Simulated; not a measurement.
# K4P6Na2, a composed functional: a self-consistent calculation at fixed positions

Program: an electronic-structure code (development build), plane waves with its own PAW datasets. The cell is a known structure type with other elements put in, at an estimated volume, with no exact symmetry. It was generated, and needn't be a real material.

## Input

Lengths are in Å, energies in eV and positions fractional. Keys for the starting density, mixing and convergence are left out.

```yaml
crystal:
  lattice:
    - [-0.03230663, -0.07689957, 6.5343416]
    - [6.5327548, 0.07145032, -0.03241167]
    - [3.36256802, 7.32160721, -3.36980002]
  atoms:
    - { symbol: K, position: [0.795998, 0.402561, 0.632323] }
    - { symbol: K, position: [0.192856, 0.558725, 0.357081] }
    - { symbol: K, position: [0.633696, 0.102934, 0.325199] }
    - { symbol: K, position: [0.315258, 0.879039, 0.690537] }
    - { symbol: P, position: [0.591091, 0.596705, 0.205874] }
    - { symbol: P, position: [0.43606, 0.377633, 0.778018] }
    - { symbol: P, position: [0.899908, 0.778938, 0.77332] }
    - { symbol: P, position: [0.143918, 0.232719, 0.193886] }
    - { symbol: Na, position: [0.248819, 0.98517, 0.987888] }
    - { symbol: Na, position: [0.713355, 0.0114, 0.994595] }
    - { symbol: P, position: [0.750356, 0.506151, 0.01676] }
    - { symbol: P, position: [0.267921, 0.499149, 0.041425] }
kpoints:
  mp_grid: { grid: [3, 3, 3], shift: [0.5, 0.5, 0.5] }
magnetization:
  spin_polarized: false
scf:
  occupations: { method: fermi_dirac }
  lower_state_search: "off"
hamiltonian:
  pseudopotentials: { kind: paw }
  xc: { exchange: pbe, correlation: pbe }
basis:
  ecutwfc: 420
```

## Result

- Free energy: -13658.7137 eV per cell, -1138.2261 eV per atom (its zero depends on the PAW datasets)
- Energy extrapolated to zero smearing: -13658.6514 eV per cell
- Valence electrons: 84
- k-points at the start of the run: 14
- Spin: not polarised

Electrons near each atom are the smooth valence density's integral over a sphere (radii in Å: K 1.40, P 1.39, Na 1.40). The spheres may overlap, only waves up to 11 Å⁻¹ are summed, and the values aren't ionic charges.

| Atom | Electrons |
|---|---|
| K 1 | 7.88 |
| K 2 | 7.90 |
| K 3 | 7.92 |
| K 4 | 7.88 |
| P 5 | 4.52 |
| P 6 | 4.27 |
| P 7 | 4.22 |
| P 8 | 4.59 |
| Na 9 | 8.33 |
| Na 10 | 8.39 |
| P 11 | 4.16 |
| P 12 | 4.67 |

Long-wave Fourier components of the smooth valence density, as its integral over the cell times exp(-iG·r), in electrons:

| h k l | d, Å | Re | Im |
|---|---|---|---|
| 0 0 1 | 7.245 | 12.3 | -0.08 |
| 1 0 -1 | 6.009 | -0.81 | -2.74 |
| 0 1 1 | 6.004 | 4.94 | 4.54 |
| 0 1 0 | 5.906 | 1.68 | -1.27 |
| 1 0 0 | 5.904 | -6.86 | -1.54 |
| 1 -1 -1 | 4.641 | -4.73 | 0.68 |
| 1 1 0 | 4.597 | 2.42 | 1.44 |
| 1 -1 -2 | 3.966 | 5.37 | 3.64 |
| 1 0 -2 | 3.928 | -0.48 | 3.54 |
| 0 1 2 | 3.925 | 7.59 | 3.54 |
| 1 1 -1 | 3.884 | -13.5 | -5.76 |
| 1 1 1 | 3.879 | 8.44 | 3.39 |
| 1 -1 0 | 3.852 | -13.0 | -2.07 |
| 0 1 -1 | 3.844 | 16.6 | -1.92 |

This state isn't known to be the ground state.
